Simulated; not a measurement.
# AgDy, PBE: a self-consistent calculation at fixed positions

Program: an electronic-structure code (development build), plane waves with its own PAW datasets. The cell is a known structure type with other elements put in, at an estimated volume. It was generated, and needn't be a real material.

## Input

Lengths are in Å, energies in eV and positions fractional. Keys for the starting density, mixing and convergence are left out.

```yaml
crystal:
  lattice:
    - [3.62979, 0.0, 0.0]
    - [0.0, 3.62979, 0.0]
    - [0.0, 0.0, 3.62979]
  atoms:
    - { symbol: Ag, position: [0.0, 0.0, 0.0] }
    - { symbol: Dy, position: [0.5, 0.5, 0.5] }
kpoints:
  mp_grid: { grid: [5, 5, 5], shift: [0.0, 0.0, 0.0] }
magnetization:
  spin_polarized: false
scf:
  occupations: { method: fermi_dirac, width: 0.0509 }
  lower_state_search: "off"
hamiltonian:
  pseudopotentials: { kind: paw }
  xc: pbe
basis:
  ecutwfc: 420
```

## Result

- Free energy: -18192.7387 eV per cell, -9096.3694 eV per atom (its zero depends on the PAW datasets)
- Energy extrapolated to zero smearing: -18192.5696 eV per cell
- Valence electrons: 39
- k-points at the start of the run: 10
- Spin: not polarised

Electrons near each atom are the smooth valence density's integral over a sphere (radii in Å: Ag 1.40, Dy 1.40). The spheres may overlap, only waves up to 11 Å⁻¹ are summed, and the values aren't ionic charges.

| Atom | Electrons |
|---|---|
| Ag 1 | 18.15 |
| Dy 2 | 17.87 |

Long-wave Fourier components of the smooth valence density, as its integral over the cell times exp(-iG·r), in electrons:

| h k l | d, Å | Re | Im |
|---|---|---|---|
| 0 1 1 | 2.567 | 22.3 | 0.00 |
| 0 1 -1 | 2.567 | 22.3 | 0.00 |
| 1 0 1 | 2.567 | 22.3 | 0.00 |
| 1 0 -1 | 2.567 | 22.3 | 0.00 |
| 1 1 0 | 2.567 | 22.3 | 0.00 |
| 1 -1 0 | 2.567 | 22.3 | 0.00 |
| 1 1 1 | 2.096 | -0.47 | 0.00 |
| 1 1 -1 | 2.096 | -0.47 | 0.00 |
| 1 -1 1 | 2.096 | -0.47 | 0.00 |
| 1 -1 -1 | 2.096 | -0.47 | 0.00 |
| 0 0 2 | 1.815 | 14.8 | 0.00 |
| 0 2 0 | 1.815 | 14.8 | 0.00 |
| 2 0 0 | 1.815 | 14.8 | 0.00 |
| 0 1 2 | 1.623 | -0.48 | 0.00 |

This state isn't known to be the ground state.
